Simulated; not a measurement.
# O4ClCd2Bi2, r2SCAN: a self-consistent calculation at fixed positions

Program: an electronic-structure code (development build), plane waves with its own PAW datasets. The cell is a crystal's, with a point defect. It was generated, and needn't be a real material.

## Input

Lengths are in Å, energies in eV and positions fractional. Keys for the starting density, mixing and convergence are left out.

```yaml
crystal:
  lattice:
    - [7.497085, -0.026821, 0.043151]
    - [-0.014633, 4.108008, -0.026016]
    - [-1.162818, -0.033032, 5.859034]
  atoms:
    - { symbol: O, position: [0.876793, 0.267929, 0.495892] }
    - { symbol: O, position: [0.150212, 0.754552, 0.486259] }
    - { symbol: O, position: [0.394542, 0.237764, 0.511973] }
    - { symbol: O, position: [0.590737, 0.723735, 0.451446] }
    - { symbol: Cl, position: [0.797768, 0.728263, 0.006624] }
    - { symbol: Cd, position: [0.891109, 0.758097, 0.646338] }
    - { symbol: Cd, position: [0.081417, 0.301561, 0.318003] }
    - { symbol: Bi, position: [0.620078, 0.251702, 0.300919] }
    - { symbol: Bi, position: [0.380098, 0.759476, 0.699595] }
kpoints:
  mp_grid: { grid: [3, 5, 3], shift: [0.5, 0.5, 0.0] }
magnetization:
  spin_polarized: false
scf:
  occupations: { method: fermi_dirac, width: 0.1205 }
  lower_state_search: "off"
hamiltonian:
  pseudopotentials: { kind: paw }
  xc: r2scan
basis:
  ecutwfc: 500
```

## Result

- Free energy: -44714.6397 eV per cell, -4968.2933 eV per atom (its zero depends on the PAW datasets)
- Energy extrapolated to zero smearing: -44714.5844 eV per cell
- Valence electrons: 101
- k-points at the start of the run: 23
- Spin: not polarised

Electrons near each atom are the smooth valence density's integral over a sphere (radii in Å: O 0.95, Cl 1.28, Cd 1.40, Bi 1.40). The spheres may overlap, only waves up to 11 Å⁻¹ are summed, and the values aren't ionic charges.

| Atom | Electrons |
|---|---|
| O 1 | 5.78 |
| O 2 | 5.78 |
| O 3 | 5.64 |
| O 4 | 5.69 |
| Cl 5 | 6.28 |
| Cd 6 | 18.77 |
| Cd 7 | 18.80 |
| Bi 8 | 12.83 |
| Bi 9 | 12.88 |

Long-wave Fourier components of the smooth valence density, as its integral over the cell times exp(-iG·r), in electrons:

| h k l | d, Å | Re | Im |
|---|---|---|---|
| 1 0 0 | 7.362 | 11.2 | 7.50 |
| 0 0 1 | 5.865 | -42.0 | -4.22 |
| 1 0 -1 | 5.079 | -5.44 | 5.81 |
| 1 0 1 | 4.215 | -6.39 | 0.68 |
| 0 1 0 | 4.108 | -5.27 | 5.62 |
| 2 0 0 | 3.681 | 10.3 | 4.93 |
| 1 -1 0 | 3.602 | 2.08 | 0.98 |
| 1 1 0 | 3.573 | -10.0 | 0.23 |
| 2 0 -1 | 3.423 | 31.0 | 2.89 |
| 0 1 -1 | 3.385 | 40.0 | -4.35 |
| 0 1 1 | 3.345 | -36.6 | 6.75 |
| 1 1 -1 | 3.201 | 7.32 | -3.01 |
| 1 -1 -1 | 3.187 | -8.53 | -4.63 |
| 1 -1 1 | 2.963 | 12.0 | 3.81 |

This state isn't known to be the ground state.
